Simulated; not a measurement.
# As16Ni15, PBEsol: a self-consistent calculation at fixed positions

Program: an electronic-structure code (development build), plane waves with its own PAW datasets. The cell is a crystal's, with a point defect. It was generated, and needn't be a real material.

## Input

Lengths are in Å, energies in eV and positions fractional. Keys for the starting density, mixing and convergence are left out.

```yaml
crystal:
  lattice:
    - [8.381034, -0.049345, -3.749661]
    - [2.85832, 5.65638, 3.956584]
    - [0.147586, -2.806075, 7.777524]
  atoms:
    - { symbol: As, position: [0.997213, 0.003724, 0.016594] }
    - { symbol: As, position: [0.482253, 0.498654, 0.98189] }
    - { symbol: As, position: [0.441038, 0.668341, 0.381727] }
    - { symbol: As, position: [0.301321, 0.041758, 0.139587] }
    - { symbol: As, position: [0.752418, 0.74567, 0.511975] }
    - { symbol: As, position: [0.624002, 0.147255, 0.230844] }
    - { symbol: As, position: [0.944166, 0.220578, 0.35828] }
    - { symbol: As, position: [0.881126, 0.346919, 0.75202] }
    - { symbol: As, position: [0.776563, 0.583543, 0.07787] }
    - { symbol: As, position: [0.239802, 0.262209, 0.491546] }
    - { symbol: As, position: [0.177639, 0.44592, 0.837133] }
    - { symbol: As, position: [0.122805, 0.588342, 0.254455] }
    - { symbol: As, position: [0.087524, 0.806562, 0.658719] }
    - { symbol: As, position: [0.351878, 0.851616, 0.766046] }
    - { symbol: As, position: [0.656085, 0.952512, 0.864128] }
    - { symbol: As, position: [0.572869, 0.275683, 0.594831] }
    - { symbol: Ni, position: [0.357557, 0.375502, 0.234325] }
    - { symbol: Ni, position: [0.232872, 0.806287, 0.002156] }
    - { symbol: Ni, position: [0.552539, 0.811506, 0.094746] }
    - { symbol: Ni, position: [0.513487, 0.007615, 0.525114] }
    - { symbol: Ni, position: [0.866889, 0.854706, 0.263857] }
    - { symbol: Ni, position: [0.803614, 0.070616, 0.612659] }
    - { symbol: Ni, position: [0.767361, 0.253918, 0.985917] }
    - { symbol: Ni, position: [0.703849, 0.462422, 0.396085] }
    - { symbol: Ni, position: [0.124482, 0.15654, 0.722077] }
    - { symbol: Ni, position: [0.095202, 0.349826, 0.134391] }
    - { symbol: Ni, position: [0.001654, 0.514954, 0.494619] }
    - { symbol: Ni, position: [0.921602, 0.711642, 0.867974] }
    - { symbol: Ni, position: [0.331276, 0.558315, 0.607299] }
    - { symbol: Ni, position: [0.598197, 0.601632, 0.762321] }
    - { symbol: Ni, position: [0.424546, 0.204385, 0.871271] }
kpoints:
  mp_grid: { grid: [2, 3, 3], shift: [0.5, 0.5, 0.0] }
magnetization:
  spin_polarized: false
scf:
  occupations: { method: fermi_dirac, width: 0.1306 }
  lower_state_search: "off"
hamiltonian:
  pseudopotentials: { kind: paw }
  xc: pbesol
basis:
  ecutwfc: 420
```

## Result

- Free energy: -164075.8855 eV per cell, -5292.7705 eV per atom (its zero depends on the PAW datasets)
- Energy extrapolated to zero smearing: -164075.1575 eV per cell
- Valence electrons: 510
- k-points at the start of the run: 9
- Spin: not polarised

Electrons near each atom are the smooth valence density's integral over a sphere (radii in Å: As 1.40, Ni 1.38). The spheres may overlap, only waves up to 11 Å⁻¹ are summed, and the values aren't ionic charges.

| Atom | Electrons |
|---|---|
| As 1 | 13.95 |
| As 2 | 14.07 |
| As 3 | 13.92 |
| As 4 | 13.90 |
| As 5 | 13.90 |
| As 6 | 13.82 |
| As 7 | 13.85 |
| As 8 | 14.02 |
| As 9 | 14.03 |
| As 10 | 14.08 |
| As 11 | 14.04 |
| As 12 | 14.14 |
| As 13 | 14.04 |
| As 14 | 14.13 |
| As 15 | 14.01 |
| As 16 | 14.14 |
| Ni 17 | 17.48 |
| Ni 18 | 17.58 |
| Ni 19 | 17.45 |
| Ni 20 | 17.50 |
| Ni 21 | 17.26 |
| Ni 22 | 17.46 |
| Ni 23 | 17.43 |
| Ni 24 | 17.46 |
| Ni 25 | 17.52 |
| Ni 26 | 17.66 |
| Ni 27 | 17.53 |
| Ni 28 | 17.31 |
| Ni 29 | 17.49 |
| Ni 30 | 17.56 |
| Ni 31 | 17.40 |

Long-wave Fourier components of the smooth valence density, as its integral over the cell times exp(-iG·r), in electrons:

| h k l | d, Å | Re | Im |
|---|---|---|---|
| 1 0 0 | 8.287 | -8.24 | 7.62 |
| 0 0 1 | 7.292 | 9.81 | 22.0 |
| 1 0 -1 | 7.132 | -5.69 | -8.91 |
| 0 1 0 | 7.020 | -24.8 | -9.61 |
| 1 1 0 | 6.146 | -15.9 | 10.0 |
| 0 1 1 | 6.131 | 14.2 | 28.5 |
| 1 -1 -1 | 5.283 | -4.30 | -12.0 |
| 1 -1 0 | 4.810 | 1.11 | 21.3 |
| 1 1 -1 | 4.763 | 2.65 | -33.8 |
| 1 1 1 | 4.637 | 19.5 | 3.01 |
| 1 0 1 | 4.609 | 3.98 | -15.6 |
| 2 0 -1 | 4.489 | -14.1 | -6.18 |
| 0 1 -1 | 4.402 | 22.8 | -1.55 |
| 2 0 0 | 4.144 | -1.23 | 1.11 |

This state isn't known to be the ground state.
